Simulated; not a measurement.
# Cr2Rb4F12Fe, r2SCAN: a self-consistent calculation at fixed positions

Program: an electronic-structure code (development build), plane waves with its own PAW datasets. The cell is a crystal's, with a point defect. It was generated, and needn't be a real material.

## Input

Lengths are in Å, energies in eV and positions fractional. Keys for the starting density, mixing and convergence are left out.

```yaml
crystal:
  lattice:
    - [-4.410725, -0.010713, 4.375488]
    - [4.429891, -0.011726, 4.394654]
    - [-0.001014, 8.793805, -0.022439]
  atoms:
    - { symbol: Cr, position: [0.008417, 0.983785, 0.008509] }
    - { symbol: Cr, position: [0.499335, 0.497361, 0.503403] }
    - { symbol: Rb, position: [0.993794, 0.484405, 0.253455] }
    - { symbol: Rb, position: [0.488019, 0.007174, 0.752206] }
    - { symbol: Rb, position: [0.992858, 0.490662, 0.757915] }
    - { symbol: Rb, position: [0.518779, 0.012299, 0.255935] }
    - { symbol: F, position: [0.299704, 0.704086, 0.50669] }
    - { symbol: F, position: [0.798452, 0.218345, 0.021497] }
    - { symbol: F, position: [0.983667, 0.002271, 0.189656] }
    - { symbol: F, position: [0.472248, 0.518426, 0.695002] }
    - { symbol: F, position: [0.215785, 0.813694, 0.014792] }
    - { symbol: F, position: [0.695566, 0.266507, 0.501543] }
    - { symbol: F, position: [0.00867, 0.008589, 0.803921] }
    - { symbol: F, position: [0.500532, 0.492664, 0.295126] }
    - { symbol: F, position: [0.211862, 0.170855, 0.982888] }
    - { symbol: F, position: [0.69977, 0.700623, 0.48815] }
    - { symbol: F, position: [0.283672, 0.305603, 0.489508] }
    - { symbol: F, position: [0.799137, 0.799976, 0.004051] }
    - { symbol: Fe, position: [0.006851, 0.053043, 0.553964] }
kpoints:
  mp_grid: { grid: [3, 3, 2], shift: [0.5, 0.0, 0.5] }
magnetization:
  spin_polarized: false
scf:
  occupations: { method: fermi_dirac }
  lower_state_search: "off"
hamiltonian:
  pseudopotentials: { kind: paw }
  xc: r2scan
basis:
  ecutwfc: 500
```

## Result

- Free energy: -34088.4898 eV per cell, -1794.1310 eV per atom (its zero depends on the PAW datasets)
- Energy extrapolated to zero smearing: -34088.0260 eV per cell
- Valence electrons: 164
- k-points at the start of the run: 9
- Spin: not polarised

Electrons near each atom are the smooth valence density's integral over a sphere (radii in Å: Cr 1.40, Rb 1.40, F 0.96, Fe 1.40). The spheres may overlap, only waves up to 11 Å⁻¹ are summed, and the values aren't ionic charges.

| Atom | Electrons |
|---|---|
| Cr 1 | 17.16 |
| Cr 2 | 15.95 |
| Rb 3 | 7.44 |
| Rb 4 | 7.44 |
| Rb 5 | 7.44 |
| Rb 6 | 7.44 |
| F 7 | 6.77 |
| F 8 | 6.73 |
| F 9 | 6.89 |
| F 10 | 6.81 |
| F 11 | 6.83 |
| F 12 | 6.74 |
| F 13 | 6.79 |
| F 14 | 6.76 |
| F 15 | 6.81 |
| F 16 | 6.77 |
| F 17 | 6.78 |
| F 18 | 6.80 |
| Fe 19 | 14.88 |

Long-wave Fourier components of the smooth valence density, as its integral over the cell times exp(-iG·r), in electrons:

| h k l | d, Å | Re | Im |
|---|---|---|---|
| 0 0 1 | 8.794 | -13.7 | 2.91 |
| 0 1 0 | 6.240 | 15.8 | -5.83 |
| 1 0 0 | 6.213 | 13.6 | -1.70 |
| 0 1 -1 | 5.098 | 34.0 | 1.57 |
| 1 0 -1 | 5.082 | 28.7 | -3.48 |
| 0 1 1 | 5.080 | 35.4 | 9.44 |
| 1 0 1 | 5.066 | 38.2 | 4.56 |
| 1 -1 0 | 4.420 | 39.3 | 3.80 |
| 0 0 2 | 4.397 | 39.1 | -10.3 |
| 1 1 0 | 4.385 | 40.9 | -5.50 |
| 1 -1 1 | 3.950 | -12.4 | -4.90 |
| 1 -1 -1 | 3.949 | -9.77 | -13.2 |
| 1 1 -1 | 3.932 | -14.2 | -1.56 |
| 1 1 1 | 3.916 | -6.15 | 3.96 |

This state isn't known to be the ground state.
